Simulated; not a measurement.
# Bi3CeS, PBEsol with spin-orbit coupling: a self-consistent calculation at fixed positions

Program: an electronic-structure code (development build), plane waves with its own PAW datasets. The cell is a crystal's, with a point defect. It was generated, and needn't be a real material.

## Input

Lengths are in Å, energies in eV and positions fractional. Keys for the starting density, mixing and convergence are left out.

```yaml
crystal:
  lattice:
    - [4.943916, 0.154481, -0.04315]
    - [0.154481, 5.096712, 0.157798]
    - [-0.04315, 0.157798, 5.403374]
  atoms:
    - { symbol: Bi, position: [0.018627, 0.493518, 0.516284] }
    - { symbol: Bi, position: [0.518393, 0.99737, 0.51404] }
    - { symbol: Bi, position: [0.497932, 0.515904, 0.994941] }
    - { symbol: Ce, position: [0.987304, 0.008062, 0.005218] }
    - { symbol: S, position: [0.556557, 0.522321, 0.610176] }
kpoints:
  mp_grid: { grid: [4, 4, 4], shift: [0.5, 0.5, 0.0] }
magnetization:
  noncollinear: true
  spin_orbit: true
scf:
  occupations: { method: fermi_dirac }
hamiltonian:
  pseudopotentials: { kind: paw_fr }
  xc: pbesol
basis:
  ecutwfc: 420
```

## Result

- Free energy: -44222.1078 eV per cell, -8844.4216 eV per atom (its zero depends on the PAW datasets)
- Energy extrapolated to zero smearing: -44221.9775 eV per cell
- Valence electrons: 63
- k-points at the start of the run: 32
- Spin: spinor wavefunctions, with every site's spin moment under 0.01 μB

Electrons near each atom are the smooth valence density's integral over a sphere (radii in Å: Bi 1.40, Ce 1.40, S 1.32). The spheres may overlap, only waves up to 11 Å⁻¹ are summed, and the values aren't ionic charges.

| Atom | Electrons |
|---|---|
| Bi 1 | 13.06 |
| Bi 2 | 13.00 |
| Bi 3 | 13.29 |
| Ce 4 | 9.24 |
| S 5 | 6.07 |

Long-wave Fourier components of the smooth valence density, as its integral over the cell times exp(-iG·r), in electrons:

| h k l | d, Å | Re | Im |
|---|---|---|---|
| 0 0 1 | 5.395 | -6.89 | 5.31 |
| 0 1 0 | 5.082 | -7.82 | 1.09 |
| 1 0 0 | 4.936 | -7.62 | 1.99 |
| 0 1 1 | 3.817 | -1.17 | -2.37 |
| 1 0 -1 | 3.678 | -0.42 | 1.88 |
| 1 1 0 | 3.657 | -0.51 | -0.57 |
| 1 0 1 | 3.607 | -1.85 | -2.87 |
| 0 1 -1 | 3.592 | -0.72 | 3.21 |
| 1 -1 0 | 3.436 | -0.37 | 3.70 |
| 1 1 1 | 3.069 | 27.7 | -0.90 |
| 1 1 -1 | 2.986 | 25.5 | -1.03 |
| 1 -1 -1 | 2.973 | 25.5 | -0.62 |
| 1 -1 1 | 2.829 | 24.2 | -0.16 |
| 0 0 2 | 2.698 | 24.9 | -4.66 |

A later search on this cell and these settings reached a state 3.3 meV per atom lower, so the state above isn't the ground state. An open f shell has many self-consistent states, and a run often ends in a higher one.
